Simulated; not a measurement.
# P2Ni4O8, r2SCAN: a self-consistent calculation at fixed positions

Program: an electronic-structure code (development build), plane waves with its own PAW datasets. The cell is a known structure type with other elements put in, at an estimated volume. It was generated, and needn't be a real material.

## Input

Lengths are in Å, energies in eV and positions fractional. Keys for the starting density, mixing and convergence are left out.

```yaml
crystal:
  lattice:
    - [0.0, 5.54840664, 0.0]
    - [4.84882513, -2.77420332, 0.0]
    - [0.0, 0.0, -4.69925875]
  atoms:
    - { symbol: P, position: [0.333, 0.666, 0.1013] }
    - { symbol: P, position: [0.667, 0.334, 0.8987] }
    - { symbol: Ni, position: [0.0, 0.0, 0.0] }
    - { symbol: Ni, position: [0.5, 0.0, 0.5] }
    - { symbol: Ni, position: [0.5, 0.5, 0.5] }
    - { symbol: Ni, position: [0.0, 0.5, 0.5] }
    - { symbol: O, position: [0.8194, 0.6388, 0.778] }
    - { symbol: O, position: [0.1806, 0.3612, 0.222] }
    - { symbol: O, position: [0.3341, 0.6682, 0.7647] }
    - { symbol: O, position: [0.6659, 0.3318, 0.2353] }
    - { symbol: O, position: [0.3611, 0.1816, 0.7747] }
    - { symbol: O, position: [0.1795, 0.8184, 0.2253] }
    - { symbol: O, position: [0.6389, 0.8184, 0.2253] }
    - { symbol: O, position: [0.8205, 0.1816, 0.7747] }
kpoints:
  mp_grid: { grid: [4, 4, 4], shift: [0.0, 0.0, 0.0] }
magnetization:
  spin_polarized: false
scf:
  occupations: { method: fermi_dirac }
  lower_state_search: "off"
hamiltonian:
  pseudopotentials: { kind: paw }
  xc: r2scan
basis:
  ecutwfc: 500
```

## Result

- Free energy: -29442.6715 eV per cell, -2103.0480 eV per atom (its zero depends on the PAW datasets)
- Energy extrapolated to zero smearing: -29442.4282 eV per cell
- Valence electrons: 130
- k-points at the start of the run: 24
- Spin: not polarised

Electrons near each atom are the smooth valence density's integral over a sphere (radii in Å: P 1.39, Ni 1.38, O 0.95). The spheres may overlap, only waves up to 11 Å⁻¹ are summed, and the values aren't ionic charges.

| Atom | Electrons |
|---|---|
| P 1 | 9.16 |
| P 2 | 9.16 |
| Ni 3 | 17.87 |
| Ni 4 | 18.25 |
| Ni 5 | 18.26 |
| Ni 6 | 18.26 |
| O 7 | 5.93 |
| O 8 | 5.93 |
| O 9 | 5.96 |
| O 10 | 5.96 |
| O 11 | 5.93 |
| O 12 | 5.93 |
| O 13 | 5.93 |
| O 14 | 5.93 |

Long-wave Fourier components of the smooth valence density, as its integral over the cell times exp(-iG·r), in electrons:

| h k l | d, Å | Re | Im |
|---|---|---|---|
| 0 1 0 | 4.849 | -6.36 | 0.00 |
| 1 0 0 | 4.816 | -6.23 | 0.00 |
| 1 -1 0 | 4.816 | -6.23 | 0.00 |
| 0 0 1 | 4.699 | -20.7 | 0.00 |
| 0 1 1 | 3.374 | 30.4 | 0.00 |
| 0 1 -1 | 3.374 | 23.2 | 0.00 |
| 1 0 1 | 3.363 | 23.4 | 0.00 |
| 1 0 -1 | 3.363 | 30.5 | 0.00 |
| 1 -1 1 | 3.363 | 30.5 | 0.00 |
| 1 -1 -1 | 3.363 | 23.4 | 0.00 |
| 1 1 0 | 2.793 | 3.14 | 0.00 |
| 1 -2 0 | 2.793 | 3.14 | 0.00 |
| 2 -1 0 | 2.774 | 3.05 | 0.00 |
| 0 2 0 | 2.424 | 32.6 | 0.00 |

This state isn't known to be the ground state.
